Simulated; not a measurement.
# Fe2Cr2O8, a composed functional: a self-consistent calculation at fixed positions

Program: an electronic-structure code (development build), plane waves with its own PAW datasets. The cell is a known structure type with other elements put in, at an estimated volume. It was generated, and needn't be a real material.

## Input

Lengths are in Å, energies in eV and positions fractional. Keys for the starting density, mixing and convergence are left out.

```yaml
crystal:
  lattice:
    - [0.0, 3.67188065, 0.0]
    - [5.99224506, -1.83594082, 0.0]
    - [1.93406217, 0.0, -6.09692922]
  atoms:
    - { symbol: Fe, position: [0.1947, 0.3894, 0.2012] }
    - { symbol: Fe, position: [0.8053, 0.6106, 0.7988] }
    - { symbol: Cr, position: [0.1023, 0.2046, 0.7709] }
    - { symbol: Cr, position: [0.8977, 0.7954, 0.2291] }
    - { symbol: O, position: [0.262, 0.524, 0.854] }
    - { symbol: O, position: [0.738, 0.476, 0.146] }
    - { symbol: O, position: [0.362, 0.724, 0.201] }
    - { symbol: O, position: [0.638, 0.276, 0.799] }
    - { symbol: O, position: [0.058, 0.116, 0.131] }
    - { symbol: O, position: [0.942, 0.884, 0.869] }
    - { symbol: O, position: [0.135, 0.27, 0.489] }
    - { symbol: O, position: [0.865, 0.73, 0.511] }
kpoints:
  mp_grid: { grid: [5, 3, 3], shift: [0.5, 0.0, 0.0] }
magnetization:
  spin_polarized: false
scf:
  occupations: { method: fermi_dirac, width: 0.0706 }
  lower_state_search: "off"
hamiltonian:
  pseudopotentials: { kind: paw }
  xc: { exchange: r2scan, correlation: pbesol }
basis:
  ecutwfc: 500
```

## Result

- Free energy: -20309.3303 eV per cell, -1692.4442 eV per atom (its zero depends on the PAW datasets)
- Energy extrapolated to zero smearing: -20309.3036 eV per cell
- Valence electrons: 108
- k-points at the start of the run: 23
- Spin: not polarised

Electrons near each atom are the smooth valence density's integral over a sphere (radii in Å: Fe 1.40, Cr 1.40, O 0.95). The spheres may overlap, only waves up to 11 Å⁻¹ are summed, and the values aren't ionic charges.

| Atom | Electrons |
|---|---|
| Fe 1 | 16.96 |
| Fe 2 | 16.96 |
| Cr 3 | 14.62 |
| Cr 4 | 14.62 |
| O 5 | 5.73 |
| O 6 | 5.73 |
| O 7 | 5.72 |
| O 8 | 5.72 |
| O 9 | 5.71 |
| O 10 | 5.71 |
| O 11 | 5.72 |
| O 12 | 5.72 |

Long-wave Fourier components of the smooth valence density, as its integral over the cell times exp(-iG·r), in electrons:

| h k l | d, Å | Re | Im |
|---|---|---|---|
| 0 0 1 | 6.097 | 18.6 | 0.00 |
| 0 1 0 | 5.712 | -20.9 | 0.00 |
| 0 1 1 | 4.988 | 2.44 | 0.00 |
| 0 1 -1 | 3.653 | -12.1 | 0.00 |
| 1 0 0 | 3.496 | 32.5 | 0.00 |
| 1 -1 0 | 3.496 | 32.5 | 0.00 |
| 1 0 1 | 3.162 | -9.95 | 0.00 |
| 1 -1 -1 | 3.162 | -9.95 | 0.00 |
| 0 1 2 | 3.108 | 6.45 | 0.00 |
| 0 0 2 | 3.049 | -37.9 | 0.00 |
| 0 2 1 | 2.952 | 34.7 | 0.00 |
| 1 0 -1 | 2.918 | 13.2 | 0.00 |
| 1 -1 1 | 2.918 | 13.2 | 0.00 |
| 0 2 0 | 2.856 | -18.3 | 0.00 |

This state isn't known to be the ground state.
